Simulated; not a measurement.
# Fe2O2Be2, PBE with on-site exact exchange: a self-consistent calculation at fixed positions

Program: an electronic-structure code (development build), plane waves with its own PAW datasets. The cell is a known structure type with other elements put in, at an estimated volume. It was generated, and needn't be a real material.

## Input

Lengths are in Å, energies in eV and positions fractional. Keys for the starting density, mixing and convergence are left out.

```yaml
crystal:
  lattice:
    - [3.15633505, 0.0, 0.0]
    - [0.0, 2.77757473, 0.0]
    - [0.0, 0.0, 6.43892354]
  atoms:
    - { symbol: Fe, position: [0.0, 0.5, 0.097] }
    - { symbol: Fe, position: [0.5, 0.0, 0.903] }
    - { symbol: O, position: [0.0, 0.0, 0.917] }
    - { symbol: O, position: [0.5, 0.5, 0.083] }
    - { symbol: Be, position: [0.0, 0.0, 0.305] }
    - { symbol: Be, position: [0.5, 0.5, 0.695] }
kpoints:
  mp_grid: { grid: [6, 6, 3], shift: [0.0, 0.0, 0.0] }
magnetization:
  spin_polarized: true
scf:
  occupations: { method: fermi_dirac }
hamiltonian:
  pseudopotentials: { kind: paw }
  xc: pbe
  hubbard:
    projectors: all-electron-ortho-atomic
    sites: [{ species: Fe, l: d, exx: { coeff: 0.12 } }]
basis:
  ecutwfc: 420
```

## Result

- Free energy: -10258.1009 eV per cell, -1709.6835 eV per atom (its zero depends on the PAW datasets)
- Energy extrapolated to zero smearing: -10258.0540 eV per cell
- Valence electrons: 48
- k-points at the start of the run: 56 (the crystal's symmetry wasn't imposed)
- Spin: collinear
- Total spin moment of the cell: about 0.0 μB

Electrons near each atom are the smooth valence density's integral over a sphere (radii in Å: Fe 1.40, O 0.95, Be 1.31). The spheres may overlap, only waves up to 11 Å⁻¹ are summed, and the values aren't ionic charges. The spin moments are the program's own, from other spheres that don't overlap.

| Atom | Electrons | Spin moment, μB |
|---|---|---|
| Fe 1 | 19.83 | 1.18 |
| Fe 2 | 19.83 | -1.18 |
| O 3 | 6.35 | -0.06 |
| O 4 | 6.35 | 0.06 |
| Be 5 | 2.31 | -0.02 |
| Be 6 | 2.31 | 0.02 |

Long-wave Fourier components of the smooth valence density, as its integral over the cell times exp(-iG·r), in electrons:

| h k l | d, Å | Re | Im |
|---|---|---|---|
| 0 0 1 | 6.439 | 32.7 | 0.00 |
| 0 0 2 | 3.220 | 11.4 | 0.00 |
| 1 0 1 | 2.834 | 0.00 | -9.65 |
| 1 0 -1 | 2.834 | 0.00 | 9.65 |
| 0 1 1 | 2.550 | 0.00 | 15.4 |
| 0 1 -1 | 2.550 | 0.00 | -15.4 |
| 1 0 2 | 2.254 | 0.00 | -11.5 |
| 1 0 -2 | 2.254 | 0.00 | 11.5 |
| 0 0 3 | 2.146 | -4.62 | 0.00 |
| 0 1 2 | 2.103 | 0.00 | 22.0 |
| 0 1 -2 | 2.103 | 0.00 | -22.0 |
| 1 1 0 | 2.085 | -11.0 | 0.00 |
| 1 -1 0 | 2.085 | -11.0 | 0.00 |
| 1 1 1 | 1.984 | -8.38 | 0.00 |

This state isn't known to be the ground state.
